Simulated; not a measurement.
# Ce2Si4O8Cl2, r2SCAN: a self-consistent calculation at fixed positions

Program: an electronic-structure code (development build), plane waves with its own PAW datasets. The cell is a known structure type with other elements put in, at an estimated volume. It was generated, and needn't be a real material.

## Input

Lengths are in Å, energies in eV and positions fractional. Keys for the starting density, mixing and convergence are left out.

```yaml
crystal:
  lattice:
    - [4.447926, 0.0, 0.0]
    - [2.137744, 6.598094, 0.0]
    - [0.118702, 1.19106, 8.482023]
  atoms:
    - { symbol: Ce, position: [0.21114, 0.03249, 0.22181] }
    - { symbol: Ce, position: [0.78886, 0.96751, 0.77819] }
    - { symbol: Si, position: [0.4408, 0.435, 0.1949] }
    - { symbol: Si, position: [0.5592, 0.565, 0.8051] }
    - { symbol: O, position: [0.8346, 0.8483, 0.0807] }
    - { symbol: O, position: [0.1654, 0.1517, 0.9193] }
    - { symbol: O, position: [0.6331, 0.2357, 0.2106] }
    - { symbol: O, position: [0.3669, 0.7643, 0.7894] }
    - { symbol: O, position: [0.5192, 0.6263, 0.1823] }
    - { symbol: O, position: [0.4808, 0.3737, 0.8177] }
    - { symbol: Si, position: [0.8354, 0.6489, 0.1497] }
    - { symbol: Si, position: [0.1646, 0.3511, 0.8503] }
    - { symbol: O, position: [0.097, 0.4624, 0.1772] }
    - { symbol: O, position: [0.903, 0.5376, 0.8228] }
    - { symbol: Cl, position: [0.8532, 0.7973, 0.4572] }
    - { symbol: Cl, position: [0.1468, 0.2027, 0.5428] }
kpoints:
  mp_grid: { grid: [4, 3, 2], shift: [0.5, 0.0, 0.0] }
magnetization:
  spin_polarized: false
scf:
  occupations: { method: gaussian, width: 0.1915 }
  lower_state_search: standard
hamiltonian:
  pseudopotentials: { kind: paw }
  xc: r2scan
basis:
  ecutwfc: 500
```

## Result

- Free energy: -22453.8926 eV per cell, -1403.3683 eV per atom (its zero depends on the PAW datasets)
- Energy extrapolated to zero smearing: -22453.6265 eV per cell
- Valence electrons: 102
- k-points at the start of the run: 12
- Spin: not polarised

Electrons near each atom are the smooth valence density's integral over a sphere (radii in Å: Ce 1.40, Si 1.40, O 0.95, Cl 1.28). The spheres may overlap, only waves up to 11 Å⁻¹ are summed, and the values aren't ionic charges.

| Atom | Electrons |
|---|---|
| Ce 1 | 9.26 |
| Ce 2 | 9.26 |
| Si 3 | 9.19 |
| Si 4 | 9.19 |
| O 5 | 5.99 |
| O 6 | 5.99 |
| O 7 | 6.05 |
| O 8 | 6.05 |
| O 9 | 6.24 |
| O 10 | 6.24 |
| Si 11 | 9.00 |
| Si 12 | 9.00 |
| O 13 | 6.25 |
| O 14 | 6.25 |
| Cl 15 | 6.21 |
| Cl 16 | 6.21 |

Long-wave Fourier components of the smooth valence density, as its integral over the cell times exp(-iG·r), in electrons:

| h k l | d, Å | Re | Im |
|---|---|---|---|
| 0 0 1 | 8.482 | 20.2 | 0.00 |
| 0 1 0 | 6.534 | 1.91 | 0.00 |
| 0 1 1 | 5.564 | -6.49 | 0.00 |
| 0 1 -1 | 4.860 | -4.66 | 0.00 |
| 0 0 2 | 4.241 | -25.2 | 0.00 |
| 1 0 0 | 4.229 | 4.14 | 0.00 |
| 1 1 0 | 4.191 | -6.64 | 0.00 |
| 1 1 1 | 3.849 | -0.04 | 0.00 |
| 1 0 -1 | 3.831 | -1.20 | 0.00 |
| 0 1 2 | 3.807 | 8.04 | 0.00 |
| 1 0 1 | 3.740 | -3.90 | 0.00 |
| 1 1 -1 | 3.671 | 1.17 | 0.00 |
| 0 1 -2 | 3.351 | 4.21 | 0.00 |
| 0 2 0 | 3.267 | -0.17 | 0.00 |

This state isn't known to be the ground state.
